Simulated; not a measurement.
# O2Fe2Cs2, r2SCAN +U: a self-consistent calculation at fixed positions

Program: an electronic-structure code (development build), plane waves with its own PAW datasets. The cell is a known structure type with other elements put in, then strained and with its atoms displaced. It was generated, and needn't be a real material.

## Input

Lengths are in Å, energies in eV and positions fractional. Keys for the starting density, mixing and convergence are left out.

```yaml
crystal:
  lattice:
    - [5.917539, 0.07641, 0.061139]
    - [2.892462, -4.793801, 0.098344]
    - [-0.052713, 0.067338, -5.058881]
  atoms:
    - { symbol: O, position: [0.871544, 0.246585, 0.760532] }
    - { symbol: O, position: [0.120527, 0.743587, 0.247263] }
    - { symbol: Fe, position: [0.004453, 0.993387, 0.992109], spin: 4.0 }
    - { symbol: Fe, position: [0.992654, 0.005493, 0.503951], spin: -4.0 }
    - { symbol: Cs, position: [0.325528, 0.344889, 0.744738] }
    - { symbol: Cs, position: [0.662094, 0.666566, 0.246676] }
kpoints:
  mp_grid: { grid: [4, 4, 4], shift: [0.0, 0.0, 0.0] }
magnetization:
  spin_polarized: true
scf:
  occupations: { method: gaussian, width: 0.0757 }
hamiltonian:
  pseudopotentials: { kind: paw }
  xc: r2scan
  hubbard:
    projectors: all-electron-ortho-atomic
    sites: [{ species: Fe, l: d, u_eff: 1.55 }]
basis:
  ecutwfc: 500
```

## Result

- Free energy: -21480.2971 eV per cell, -3580.0495 eV per atom (its zero depends on the PAW datasets)
- Energy extrapolated to zero smearing: -21480.2971 eV per cell
- Valence electrons: 62
- k-points at the start of the run: 36
- Spin: collinear
- Total spin moment of the cell: about 0.0 μB

Electrons near each atom are the smooth valence density's integral over a sphere (radii in Å: O 0.95, Fe 1.40, Cs 1.40). The spheres may overlap, only waves up to 11 Å⁻¹ are summed, and the values aren't ionic charges. The spin moments are the program's own, from other spheres that don't overlap.

| Atom | Electrons | Spin moment, μB |
|---|---|---|
| O 1 | 5.86 | 0.00 |
| O 2 | 5.78 | 0.00 |
| Fe 3 | 16.54 | 2.44 |
| Fe 4 | 16.54 | -2.44 |
| Cs 5 | 6.71 | 0.00 |
| Cs 6 | 6.71 | 0.00 |

Long-wave Fourier components of the smooth valence density, as its integral over the cell times exp(-iG·r), in electrons:

| h k l | d, Å | Re | Im |
|---|---|---|---|
| 1 0 0 | 5.106 | 30.1 | 0.20 |
| 0 0 1 | 5.057 | 0.37 | 1.01 |
| 1 1 0 | 4.984 | 30.1 | 0.78 |
| 0 1 0 | 4.829 | 21.4 | 0.32 |
| 1 1 -1 | 3.608 | 0.41 | -1.64 |
| 1 0 -1 | 3.600 | 0.20 | -1.57 |
| 1 0 1 | 3.586 | 0.39 | 0.47 |
| 0 1 -1 | 3.542 | -16.5 | -0.13 |
| 1 1 1 | 3.494 | 0.43 | 0.96 |
| 0 1 1 | 3.445 | 16.1 | 1.86 |
| 2 1 0 | 2.958 | 37.1 | 1.45 |
| 1 -1 0 | 2.861 | 21.1 | 0.56 |
| 1 2 0 | 2.796 | 20.6 | -0.36 |
| 2 1 -1 | 2.577 | 0.11 | -1.50 |

This state isn't known to be the ground state.
